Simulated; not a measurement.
# PrTi3B2, PBE: a self-consistent calculation at fixed positions

Program: an electronic-structure code (development build), plane waves with its own PAW datasets. The cell is a known structure type with other elements put in, at an estimated volume. It was generated, and needn't be a real material.

## Input

Lengths are in Å, energies in eV and positions fractional. Keys for the starting density, mixing and convergence are left out.

```yaml
crystal:
  lattice:
    - [2.67647119, 4.63577843, 0.0]
    - [-2.67647119, 4.63577843, 0.0]
    - [0.0, 0.0, 3.17615643]
  atoms:
    - { symbol: Pr, position: [0.0, 0.0, 0.0] }
    - { symbol: Ti, position: [0.5, 0.5, 0.5] }
    - { symbol: Ti, position: [0.5, 0.0, 0.5] }
    - { symbol: Ti, position: [0.0, 0.5, 0.5] }
    - { symbol: B, position: [0.3333, 0.3334, 0.0] }
    - { symbol: B, position: [0.6666, 0.6667, 0.0] }
kpoints:
  mp_grid: { grid: [4, 4, 6], shift: [0.0, 0.0, 0.0] }
magnetization:
  spin_polarized: true
scf:
  occupations: { method: methfessel_paxton, width: 0.0348 }
hamiltonian:
  pseudopotentials: { kind: paw }
  xc: pbe
basis:
  ecutwfc: 420
```

## Result

- Free energy: -14746.0803 eV per cell, -2457.6801 eV per atom (its zero depends on the PAW datasets)
- Energy extrapolated to zero smearing: -14746.0802 eV per cell
- Valence electrons: 55
- k-points at the start of the run: 52 (the crystal's symmetry wasn't imposed)
- Spin: collinear
- Total spin moment of the cell: about 2.2 μB

Electrons near each atom are the smooth valence density's integral over a sphere (radii in Å: Pr 1.40, Ti 1.40, B 1.15). The spheres may overlap, only waves up to 11 Å⁻¹ are summed, and the values aren't ionic charges. The spin moments are the program's own, from other spheres that don't overlap.

| Atom | Electrons | Spin moment, μB |
|---|---|---|
| Pr 1 | 10.71 | 1.88 |
| Ti 2 | 11.51 | 0.03 |
| Ti 3 | 11.51 | 0.03 |
| Ti 4 | 11.51 | 0.03 |
| B 5 | 3.13 | -0.01 |
| B 6 | 3.13 | -0.01 |

Long-wave Fourier components of the smooth valence density, as its integral over the cell times exp(-iG·r), in electrons:

| h k l | d, Å | Re | Im |
|---|---|---|---|
| 0 1 0 | 4.636 | -2.94 | 0.00 |
| 1 0 0 | 4.636 | -2.94 | 0.00 |
| 1 1 0 | 4.636 | -2.94 | 0.00 |
| 0 0 1 | 3.176 | -13.8 | 0.00 |
| 1 -1 0 | 2.676 | 0.62 | 0.00 |
| 1 2 0 | 2.676 | 0.62 | 0.00 |
| 2 1 0 | 2.676 | 0.62 | 0.00 |
| 0 1 1 | 2.620 | 9.86 | 0.00 |
| 0 1 -1 | 2.620 | 9.86 | 0.00 |
| 1 0 1 | 2.620 | 9.86 | 0.00 |
| 1 0 -1 | 2.620 | 9.86 | 0.00 |
| 1 1 1 | 2.620 | 9.86 | 0.00 |
| 1 1 -1 | 2.620 | 9.86 | 0.00 |
| 0 2 0 | 2.318 | 19.8 | 0.00 |

This state isn't known to be the ground state. An open f shell has many self-consistent states, and a run often ends in a higher one.
